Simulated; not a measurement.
# SnSe4Cu2Hg, PBE0: a self-consistent calculation at fixed positions

Program: an electronic-structure code (development build), plane waves with its own PAW datasets. The cell is strained, with displaced atoms. It was generated, and needn't be a real material.

## Input

Lengths are in Å, energies in eV and positions fractional. Keys for the starting density, mixing and convergence are left out.

```yaml
crystal:
  lattice:
    - [0.013012, 6.014337, -0.016813]
    - [5.930726, 0.013012, -0.001586]
    - [2.973422, 3.030142, -5.849752]
  atoms:
    - { symbol: Sn, position: [0.513777, 0.483374, 0.008937] }
    - { symbol: Se, position: [0.409192, 0.403682, 0.723688] }
    - { symbol: Se, position: [0.577734, 0.101936, 0.28899] }
    - { symbol: Se, position: [0.904831, 0.881148, 0.71244] }
    - { symbol: Se, position: [0.148371, 0.595658, 0.270783] }
    - { symbol: Cu, position: [0.753096, 0.203379, 0.523555] }
    - { symbol: Cu, position: [0.242705, 0.766191, 0.4959] }
    - { symbol: Hg, position: [0.987648, 0.992253, 0.9973] }
kpoints:
  mp_grid: { grid: [2, 2, 2], shift: [0, 0, 0] }
magnetization:
  spin_polarized: false
scf:
  occupations: { method: fermi_dirac, width: 0.0317 }
hamiltonian:
  pseudopotentials: { kind: paw }
  xc: pbe0
basis:
  ecutwfc: 420
```

## Result

The hybrid ran on the mesh above. Its free energy and density were then corrected to a 4×4×3 mesh, by adding the change that a PBE run showed between the two meshes.

- Free energy: -54974.1857 eV per cell, -6871.7732 eV per atom (its zero depends on the PAW datasets)
- Valence electrons: 136
- k-points at the start of the run: 8
- Spin: not polarised

Electrons near each atom are the smooth valence density's integral over a sphere (radii in Å: Sn 1.40, Se 1.40, Cu 1.40, Hg 1.40). The spheres may overlap, only waves up to 11 Å⁻¹ are summed, and the values aren't ionic charges.

| Atom | Electrons |
|---|---|
| Sn 1 | 12.25 |
| Se 2 | 15.00 |
| Se 3 | 15.13 |
| Se 4 | 15.17 |
| Se 5 | 15.06 |
| Cu 6 | 18.47 |
| Cu 7 | 18.72 |
| Hg 8 | 18.47 |

Long-wave Fourier components of the smooth valence density, as its integral over the cell times exp(-iG·r), in electrons:

| h k l | d, Å | Re | Im |
|---|---|---|---|
| 0 0 1 | 5.840 | -16.9 | 1.74 |
| 1 0 1 | 5.359 | -2.29 | 5.96 |
| 1 0 0 | 5.335 | 2.52 | -2.09 |
| 0 1 1 | 5.289 | -1.53 | -0.28 |
| 0 1 0 | 5.287 | 10.8 | 1.38 |
| 1 1 1 | 4.232 | -7.36 | 4.43 |
| 1 -1 0 | 4.214 | -5.92 | 1.07 |
| 1 1 2 | 3.434 | 52.3 | -45.6 |
| 1 -1 1 | 3.423 | 55.2 | 39.9 |
| 1 1 0 | 3.420 | 54.5 | 49.9 |
| 1 -1 -1 | 3.411 | 48.5 | -46.5 |
| 1 0 2 | 3.277 | 14.9 | 2.62 |
| 1 0 -1 | 3.260 | 11.4 | -2.17 |
| 0 1 2 | 3.256 | 10.8 | 1.27 |

This state isn't known to be the ground state.
